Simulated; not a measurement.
# DyPd3Si, PBE: a self-consistent calculation at fixed positions

Program: an electronic-structure code (development build), plane waves with its own PAW datasets. The cell is a known structure type with other elements put in, then strained and with its atoms displaced. It was generated, and needn't be a real material.

## Input

Lengths are in Å, energies in eV and positions fractional. Keys for the starting density, mixing and convergence are left out.

```yaml
crystal:
  lattice:
    - [4.449201, -0.05803, 0.008147]
    - [-0.05803, 4.353409, 0.058964]
    - [0.008147, 0.058964, 4.332162]
  atoms:
    - { symbol: Dy, position: [0.989232, 0.999396, 0.990825] }
    - { symbol: Pd, position: [0.036121, 0.503916, 0.481654] }
    - { symbol: Pd, position: [0.512264, 0.020894, 0.46109] }
    - { symbol: Pd, position: [0.528821, 0.519347, 0.001787] }
    - { symbol: Si, position: [0.506277, 0.495574, 0.501281] }
kpoints:
  mp_grid: { grid: [4, 4, 4], shift: [0.5, 0.5, 0.5] }
magnetization:
  spin_polarized: true
scf:
  occupations: { method: gaussian, width: 0.0505 }
hamiltonian:
  pseudopotentials: { kind: paw }
  xc: pbe
basis:
  ecutwfc: 420
```

## Result

- Free energy: -32161.5164 eV per cell, -6432.3033 eV per atom (its zero depends on the PAW datasets)
- Energy extrapolated to zero smearing: -32161.5060 eV per cell
- Valence electrons: 78
- k-points at the start of the run: 32
- Spin: collinear
- Total spin moment of the cell: about 4.6 μB

Electrons near each atom are the smooth valence density's integral over a sphere (radii in Å: Dy 1.40, Pd 1.40, Si 1.40). The spheres may overlap, only waves up to 11 Å⁻¹ are summed, and the values aren't ionic charges. The spin moments are the program's own, from other spheres that don't overlap.

| Atom | Electrons | Spin moment, μB |
|---|---|---|
| Dy 1 | 17.77 | 4.59 |
| Pd 2 | 17.63 | -0.01 |
| Pd 3 | 17.69 | -0.01 |
| Pd 4 | 17.70 | 0.00 |
| Si 5 | 5.33 | 0.00 |

Long-wave Fourier components of the smooth valence density, as its integral over the cell times exp(-iG·r), in electrons:

| h k l | d, Å | Re | Im |
|---|---|---|---|
| 1 0 0 | 4.448 | -1.37 | 1.62 |
| 0 1 0 | 4.351 | -1.21 | 0.20 |
| 0 0 1 | 4.331 | -0.69 | -4.43 |
| 1 -1 0 | 3.152 | 2.36 | 1.81 |
| 0 1 1 | 3.112 | 2.22 | 2.16 |
| 1 0 1 | 3.110 | 2.13 | 7.22 |
| 1 0 -1 | 3.096 | 2.36 | 2.40 |
| 1 1 0 | 3.070 | 2.13 | 2.84 |
| 0 1 -1 | 3.029 | 2.80 | 3.38 |
| 1 -1 -1 | 2.569 | 40.1 | -5.45 |
| 1 1 1 | 2.531 | 39.6 | -2.71 |
| 1 -1 1 | 2.529 | 39.7 | 2.72 |
| 1 1 -1 | 2.479 | 37.4 | -10.5 |
| 2 0 0 | 2.224 | 34.0 | -6.81 |

This state isn't known to be the ground state. An open f shell has many self-consistent states, and a run often ends in a higher one.
